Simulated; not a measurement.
# O4Rb2F2S2Bi, a composed functional: a self-consistent calculation at fixed positions

Program: an electronic-structure code (development build), plane waves with its own PAW datasets. The cell is a crystal's, with a point defect. It was generated, and needn't be a real material.

## Input

Lengths are in Å, energies in eV and positions fractional. Keys for the starting density, mixing and convergence are left out.

```yaml
crystal:
  lattice:
    - [7.520666, -0.14819, 0.087507]
    - [-0.12054, 6.007006, 0.02627]
    - [-1.476572, 0.050775, 4.843625]
  atoms:
    - { symbol: O, position: [0.677153, 0.037916, 0.337284] }
    - { symbol: O, position: [0.313589, 0.540021, 0.68183] }
    - { symbol: O, position: [0.333654, 0.965628, 0.687826] }
    - { symbol: O, position: [0.689074, 0.47172, 0.341502] }
    - { symbol: Rb, position: [0.301722, 0.243365, 0.169136] }
    - { symbol: Rb, position: [0.719191, 0.739955, 0.836763] }
    - { symbol: F, position: [0.884325, 0.241255, 0.793647] }
    - { symbol: F, position: [0.122764, 0.7568, 0.222886] }
    - { symbol: S, position: [0.822684, 0.251825, 0.439167] }
    - { symbol: S, position: [0.179191, 0.743677, 0.591657] }
    - { symbol: Bi, position: [0.612615, 0.263397, 0.751603] }
kpoints:
  mp_grid: { grid: [3, 3, 4], shift: [0.0, 0.0, 0.5] }
magnetization:
  spin_polarized: false
scf:
  occupations: { method: fermi_dirac }
  lower_state_search: "off"
hamiltonian:
  pseudopotentials: { kind: paw }
  xc: { exchange: { rpbe: 0.47, b88: 0.53 }, correlation: pbe }
basis:
  ecutwfc: 420
```

## Result

- Free energy: -24681.4092 eV per cell, -2243.7645 eV per atom (its zero depends on the PAW datasets)
- Energy extrapolated to zero smearing: -24681.3060 eV per cell
- Valence electrons: 83
- k-points at the start of the run: 18
- Spin: not polarised

Electrons near each atom are the smooth valence density's integral over a sphere (radii in Å: O 0.95, Rb 1.40, F 0.96, S 1.32, Bi 1.40). The spheres may overlap, only waves up to 11 Å⁻¹ are summed, and the values aren't ionic charges.

| Atom | Electrons |
|---|---|
| O 1 | 5.67 |
| O 2 | 5.72 |
| O 3 | 5.61 |
| O 4 | 5.65 |
| Rb 5 | 7.48 |
| Rb 6 | 7.54 |
| F 7 | 6.85 |
| F 8 | 6.68 |
| S 9 | 6.71 |
| S 10 | 6.39 |
| Bi 11 | 13.03 |

Long-wave Fourier components of the smooth valence density, as its integral over the cell times exp(-iG·r), in electrons:

| h k l | d, Å | Re | Im |
|---|---|---|---|
| 1 0 0 | 7.216 | -9.56 | 8.79 |
| 0 1 0 | 6.003 | -0.78 | -12.0 |
| 0 0 1 | 4.860 | -7.99 | 12.4 |
| 1 -1 0 | 4.698 | -15.0 | -9.95 |
| 1 0 -1 | 4.685 | 7.01 | 7.26 |
| 1 1 0 | 4.537 | 15.0 | 7.57 |
| 0 1 1 | 3.795 | 5.53 | -1.18 |
| 0 1 -1 | 3.760 | -4.57 | 1.18 |
| 1 -1 -1 | 3.752 | 14.5 | 5.77 |
| 1 1 -1 | 3.637 | -13.2 | -7.29 |
| 2 0 0 | 3.608 | -22.7 | -7.73 |
| 1 0 1 | 3.592 | -2.07 | -7.82 |
| 2 0 -1 | 3.386 | 13.6 | 0.21 |
| 2 -1 0 | 3.142 | -6.61 | 3.75 |

This state isn't known to be the ground state.
